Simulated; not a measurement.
# Ca4O6Cu2, PBE +U: a self-consistent calculation at fixed positions

Program: an electronic-structure code (development build), plane waves with its own PAW datasets. The cell matches entry 1525978 of the Crystallography Open Database, at 1.005 times its volume per atom.

## Input

Lengths are in Å, energies in eV and positions fractional. Keys for the starting density, mixing and convergence are left out.

```yaml
crystal:
  lattice:
    - [-12.24904009, 3.76885837, 3.25706283]
    - [6.12452004, -1.88442918, 1.62853141]
    - [6.12452004, 1.88442918, -1.62853141]
  atoms:
    - { symbol: Ca, position: [0.25, 0.161, 0.661] }
    - { symbol: Ca, position: [0.75, 0.161, 0.661] }
    - { symbol: Ca, position: [0.25, 0.839, 0.339] }
    - { symbol: Ca, position: [0.75, 0.839, 0.339] }
    - { symbol: O, position: [0.0, 0.0, 0.0] }
    - { symbol: O, position: [0.5, 0.0, 0.0] }
    - { symbol: Cu, position: [0.25, 0.0, 0.5] }
    - { symbol: Cu, position: [0.75, 0.0, 0.5] }
    - { symbol: O, position: [0.25, 0.339, 0.839] }
    - { symbol: O, position: [0.75, 0.339, 0.839] }
    - { symbol: O, position: [0.25, 0.661, 0.161] }
    - { symbol: O, position: [0.75, 0.661, 0.161] }
kpoints:
  mp_grid: { grid: [4, 6, 5], shift: [0.5, 0.5, 0.5] }
magnetization:
  spin_polarized: true
scf:
  occupations: { method: fermi_dirac }
hamiltonian:
  pseudopotentials: { kind: paw }
  xc: pbe
  hubbard:
    projectors: all-electron-ortho-atomic
    sites: [{ species: Cu, l: d, u_eff: 4.94 }]
basis:
  ecutwfc: 420
```

## Result

- Free energy: -23914.9539 eV per cell, -1992.9128 eV per atom (its zero depends on the PAW datasets)
- Energy extrapolated to zero smearing: -23914.8652 eV per cell
- Valence electrons: 114
- k-points at the start of the run: 60
- Spin: collinear
- Total spin moment of the cell: about 2.0 μB

Electrons near each atom are the smooth valence density's integral over a sphere (radii in Å: Ca 1.40, O 0.95, Cu 1.40). The spheres may overlap, only waves up to 11 Å⁻¹ are summed, and the values aren't ionic charges. The spin moments are the program's own, from other spheres that don't overlap.

| Atom | Electrons | Spin moment, μB |
|---|---|---|
| Ca 1 | 9.18 | 0.00 |
| Ca 2 | 9.18 | 0.00 |
| Ca 3 | 9.18 | 0.00 |
| Ca 4 | 9.18 | 0.00 |
| O 5 | 5.54 | 0.47 |
| O 6 | 5.54 | 0.47 |
| Cu 7 | 19.81 | 0.04 |
| Cu 8 | 19.81 | 0.04 |
| O 9 | 5.58 | 0.22 |
| O 10 | 5.58 | 0.22 |
| O 11 | 5.58 | 0.22 |
| O 12 | 5.58 | 0.22 |

Long-wave Fourier components of the smooth valence density, as its integral over the cell times exp(-iG·r), in electrons:

| h k l | d, Å | Re | Im |
|---|---|---|---|
| 2 -1 -1 | 6.125 | 21.8 | 0.00 |
| 0 0 1 | 3.602 | -24.3 | 0.00 |
| 2 -1 0 | 3.602 | -24.3 | 0.00 |
| 0 1 0 | 3.148 | 41.5 | 0.00 |
| 2 0 -1 | 3.148 | 41.5 | 0.00 |
| 4 -2 -2 | 3.062 | 12.8 | 0.00 |
| 2 -1 -2 | 2.769 | -15.8 | 0.00 |
| 4 -2 -1 | 2.769 | -15.8 | 0.00 |
| 2 -2 -1 | 2.546 | 31.1 | 0.00 |
| 4 -1 -2 | 2.546 | 31.1 | 0.00 |
| 2 0 0 | 2.464 | -53.4 | 0.00 |
| 0 1 -1 | 2.464 | -53.4 | 0.00 |
| 0 1 1 | 2.286 | -4.50 | 0.00 |
| 4 -1 -1 | 2.286 | -4.50 | 0.00 |

This state isn't known to be the ground state.
